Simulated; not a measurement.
# SnSe4Cu2Bi, PBE: a self-consistent calculation at fixed positions

Program: an electronic-structure code (development build), plane waves with its own PAW datasets. The cell is a known structure type with other elements put in, then strained and with its atoms displaced. It was generated, and needn't be a real material.

## Input

Lengths are in Å, energies in eV and positions fractional. Keys for the starting density, mixing and convergence are left out.

```yaml
crystal:
  lattice:
    - [0.024267, 5.974694, 0.066395]
    - [6.092768, 0.024267, 0.076433]
    - [2.983656, 2.934451, -5.455427]
  atoms:
    - { symbol: Sn, position: [0.511161, 0.49798, 0.023459] }
    - { symbol: Se, position: [0.420386, 0.379826, 0.734002] }
    - { symbol: Se, position: [0.610832, 0.156065, 0.274089] }
    - { symbol: Se, position: [0.834342, 0.943184, 0.739437] }
    - { symbol: Se, position: [0.140368, 0.599313, 0.249601] }
    - { symbol: Cu, position: [0.753184, 0.207709, 0.524916] }
    - { symbol: Cu, position: [0.253517, 0.756649, 0.529586] }
    - { symbol: Bi, position: [0.008146, 0.986305, 0.961281] }
kpoints:
  mp_grid: { grid: [4, 4, 3], shift: [0.0, 0.0, 0.5] }
magnetization:
  spin_polarized: false
scf:
  occupations: { method: fermi_dirac }
  lower_state_search: "off"
hamiltonian:
  pseudopotentials: { kind: paw }
  xc: pbe
basis:
  ecutwfc: 420
```

## Result

- Free energy: -53544.2981 eV per cell, -6693.0373 eV per atom (its zero depends on the PAW datasets)
- Energy extrapolated to zero smearing: -53544.2557 eV per cell
- Valence electrons: 131
- k-points at the start of the run: 26
- Spin: not polarised

Electrons near each atom are the smooth valence density's integral over a sphere (radii in Å: Sn 1.40, Se 1.40, Cu 1.40, Bi 1.40). The spheres may overlap, only waves up to 11 Å⁻¹ are summed, and the values aren't ionic charges.

| Atom | Electrons |
|---|---|
| Sn 1 | 12.50 |
| Se 2 | 15.08 |
| Se 3 | 15.22 |
| Se 4 | 16.02 |
| Se 5 | 15.15 |
| Cu 6 | 19.33 |
| Cu 7 | 18.15 |
| Bi 8 | 13.02 |

Long-wave Fourier components of the smooth valence density, as its integral over the cell times exp(-iG·r), in electrons:

| h k l | d, Å | Re | Im |
|---|---|---|---|
| 0 0 1 | 5.524 | -15.7 | 7.17 |
| 0 1 0 | 5.394 | 5.02 | -6.70 |
| 1 0 0 | 5.305 | -6.62 | 3.65 |
| 0 1 1 | 5.277 | -5.53 | 14.6 |
| 1 0 1 | 5.205 | -3.83 | -0.39 |
| 1 1 1 | 4.281 | -12.2 | 5.12 |
| 1 -1 0 | 4.249 | -14.0 | 6.68 |
| 1 1 0 | 3.442 | 54.5 | 49.0 |
| 1 -1 1 | 3.371 | 41.5 | 32.9 |
| 1 -1 -1 | 3.365 | 51.7 | -43.9 |
| 1 1 2 | 3.329 | 39.2 | -51.6 |
| 0 1 -1 | 3.188 | -6.02 | -7.23 |
| 1 0 -1 | 3.167 | 6.98 | -1.54 |
| 0 1 2 | 3.116 | 6.63 | 13.6 |

This state isn't known to be the ground state.
